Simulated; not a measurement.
# Cr4Ni4O12, PBE +U: a self-consistent calculation at fixed positions

Program: an electronic-structure code (development build), plane waves with its own PAW datasets. The cell is a known structure type with other elements put in, at an estimated volume. It was generated, and needn't be a real material. It carries a charge of -2 e.

## Input

Lengths are in Å, energies in eV and positions fractional. Keys for the starting density, mixing and convergence are left out.

```yaml
crystal:
  lattice:
    - [2.27830532, -1.58759562, -4.06548883]
    - [0.0, 5.55376854, -8.13097765]
    - [3.0413032, 1.58759562, 4.06548883]
  atoms:
    - { symbol: Cr, position: [0.353, 0.1765, 0.059], spin: 3.0 }
    - { symbol: Cr, position: [0.353, 0.6765, 0.059], spin: 3.0 }
    - { symbol: Cr, position: [0.647, 0.3235, 0.941], spin: 3.0 }
    - { symbol: Cr, position: [0.647, 0.8235, 0.941], spin: 3.0 }
    - { symbol: Ni, position: [0.142, 0.071, 0.426], spin: 2.0 }
    - { symbol: Ni, position: [0.142, 0.571, 0.426], spin: 2.0 }
    - { symbol: Ni, position: [0.858, 0.429, 0.574], spin: 2.0 }
    - { symbol: Ni, position: [0.858, 0.929, 0.574], spin: 2.0 }
    - { symbol: O, position: [0.555, 0.4725, 0.75] }
    - { symbol: O, position: [0.555, 0.9725, 0.75] }
    - { symbol: O, position: [0.25, 0.2775, 0.75] }
    - { symbol: O, position: [0.25, 0.7775, 0.75] }
    - { symbol: O, position: [0.945, 0.125, 0.75] }
    - { symbol: O, position: [0.945, 0.625, 0.75] }
    - { symbol: O, position: [0.445, 0.0275, 0.25] }
    - { symbol: O, position: [0.445, 0.5275, 0.25] }
    - { symbol: O, position: [0.75, 0.2225, 0.25] }
    - { symbol: O, position: [0.75, 0.7225, 0.25] }
    - { symbol: O, position: [0.055, 0.375, 0.25] }
    - { symbol: O, position: [0.055, 0.875, 0.25] }
kpoints:
  mp_grid: { grid: [5, 3, 4], shift: [0.0, 0.0, 0.5] }
magnetization:
  spin_polarized: true
scf:
  occupations: { method: methfessel_paxton, width: 0.271 }
hamiltonian:
  pseudopotentials: { kind: paw }
  xc: pbe
  hubbard:
    projectors: all-electron-ortho-atomic
    sites: [{ species: Ni, l: d, u_eff: 4.18 }]
total_charge: -2
basis:
  ecutwfc: 420
```

## Result

- Free energy: -43647.4680 eV per cell, -2182.3734 eV per atom (its zero depends on the PAW datasets)
- Energy extrapolated to zero smearing: -43647.4467 eV per cell
- Valence electrons: 202
- k-points at the start of the run: 30
- Spin: collinear

Electrons near each atom are the smooth valence density's integral over a sphere (radii in Å: Cr 1.40, Ni 1.38, O 0.95). The spheres may overlap, only waves up to 11 Å⁻¹ are summed, and the values aren't ionic charges. The spin moments are the program's own, from other spheres that don't overlap.

| Atom | Electrons | Spin moment, μB |
|---|---|---|
| Cr 1 | 14.32 | 1.90 |
| Cr 2 | 14.32 | 1.90 |
| Cr 3 | 14.32 | 1.90 |
| Cr 4 | 14.32 | 1.90 |
| Ni 5 | 18.37 | -1.50 |
| Ni 6 | 18.37 | -1.50 |
| Ni 7 | 18.37 | -1.50 |
| Ni 8 | 18.37 | -1.50 |
| O 9 | 5.79 | -0.08 |
| O 10 | 5.79 | -0.08 |
| O 11 | 5.79 | -0.08 |
| O 12 | 5.79 | -0.08 |
| O 13 | 5.79 | -0.08 |
| O 14 | 5.79 | -0.08 |
| O 15 | 5.79 | -0.08 |
| O 16 | 5.79 | -0.08 |
| O 17 | 5.79 | -0.08 |
| O 18 | 5.79 | -0.08 |
| O 19 | 5.79 | -0.08 |
| O 20 | 5.79 | -0.08 |

Long-wave Fourier components of the smooth valence density, as the integral over the cell of the density times exp(-iG·r), in electrons:

| h k l | d, Å | Re | Im |
|---|---|---|---|
| 0 0 1 | 4.497 | -13.3 | 0.00 |
| 1 0 0 | 4.066 | 11.7 | 0.00 |
| 0 2 0 | 4.066 | 11.7 | 0.00 |
| 1 2 -1 | 4.066 | 11.7 | 0.00 |
| 1 0 -1 | 3.604 | -29.8 | 0.00 |
| 0 2 -1 | 3.604 | -29.8 | 0.00 |
| 1 2 0 | 3.604 | -29.8 | 0.00 |
| 1 0 1 | 2.645 | -69.7 | 0.00 |
| 0 2 1 | 2.645 | -69.7 | 0.00 |
| 1 2 -2 | 2.645 | -69.7 | 0.00 |
| 1 -2 0 | 2.462 | 58.5 | 0.00 |
| 2 2 -1 | 2.462 | 58.5 | 0.00 |
| 1 4 -1 | 2.462 | 58.5 | 0.00 |
| 1 2 1 | 2.280 | -8.67 | 0.00 |

This state isn't known to be the ground state.
